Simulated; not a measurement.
# BeSb, LDA: a self-consistent calculation at fixed positions

Program: an electronic-structure code (development build), plane waves with its own PAW datasets. The cell is a known structure type with other elements put in, at an estimated volume. It was generated, and needn't be a real material.

## Input

Lengths are in Å, energies in eV and positions fractional. Keys for the starting density, mixing and convergence are left out.

```yaml
crystal:
  lattice:
    - [0.0, 2.76465, 2.76465]
    - [2.76465, 0.0, 2.76465]
    - [2.76465, 2.76465, 0.0]
  atoms:
    - { symbol: Be, position: [0.0, 0.0, 0.0] }
    - { symbol: Sb, position: [0.5, 0.5, 0.5] }
kpoints:
  mp_grid: { grid: [6, 6, 6], shift: [0.0, 0.0, 0.0] }
magnetization:
  spin_polarized: false
scf:
  occupations: { method: gaussian, width: 0.0358 }
  lower_state_search: "off"
hamiltonian:
  pseudopotentials: { kind: paw }
  xc: lda
basis:
  ecutwfc: 420
```

## Result

- Free energy: -6423.0141 eV per cell, -3211.5070 eV per atom (its zero depends on the PAW datasets)
- Energy extrapolated to zero smearing: -6423.0133 eV per cell
- Valence electrons: 17
- k-points at the start of the run: 16
- Spin: not polarised

Electrons near each atom are the smooth valence density's integral over a sphere (radii in Å: Be 1.31, Sb 1.40). The spheres may overlap, only waves up to 11 Å⁻¹ are summed, and the values aren't ionic charges.

| Atom | Electrons |
|---|---|
| Be 1 | 1.48 |
| Sb 2 | 13.06 |

Long-wave Fourier components of the smooth valence density, as its integral over the cell times exp(-iG·r), in electrons:

| h k l | d, Å | Re | Im |
|---|---|---|---|
| 1 1 1 | 3.192 | -8.74 | 0.00 |
| 0 0 1 | 3.192 | -8.74 | 0.00 |
| 0 1 0 | 3.192 | -8.74 | 0.00 |
| 1 0 0 | 3.192 | -8.74 | 0.00 |
| 0 1 1 | 2.765 | 8.56 | 0.00 |
| 1 0 1 | 2.765 | 8.56 | 0.00 |
| 1 1 0 | 2.765 | 8.56 | 0.00 |
| 1 2 1 | 1.955 | 5.66 | 0.00 |
| 2 1 1 | 1.955 | 5.66 | 0.00 |
| 0 1 -1 | 1.955 | 5.66 | 0.00 |
| 1 0 -1 | 1.955 | 5.66 | 0.00 |
| 1 1 2 | 1.955 | 5.66 | 0.00 |
| 1 -1 0 | 1.955 | 5.66 | 0.00 |
| 0 2 1 | 1.667 | -4.66 | 0.00 |

This state isn't known to be the ground state.
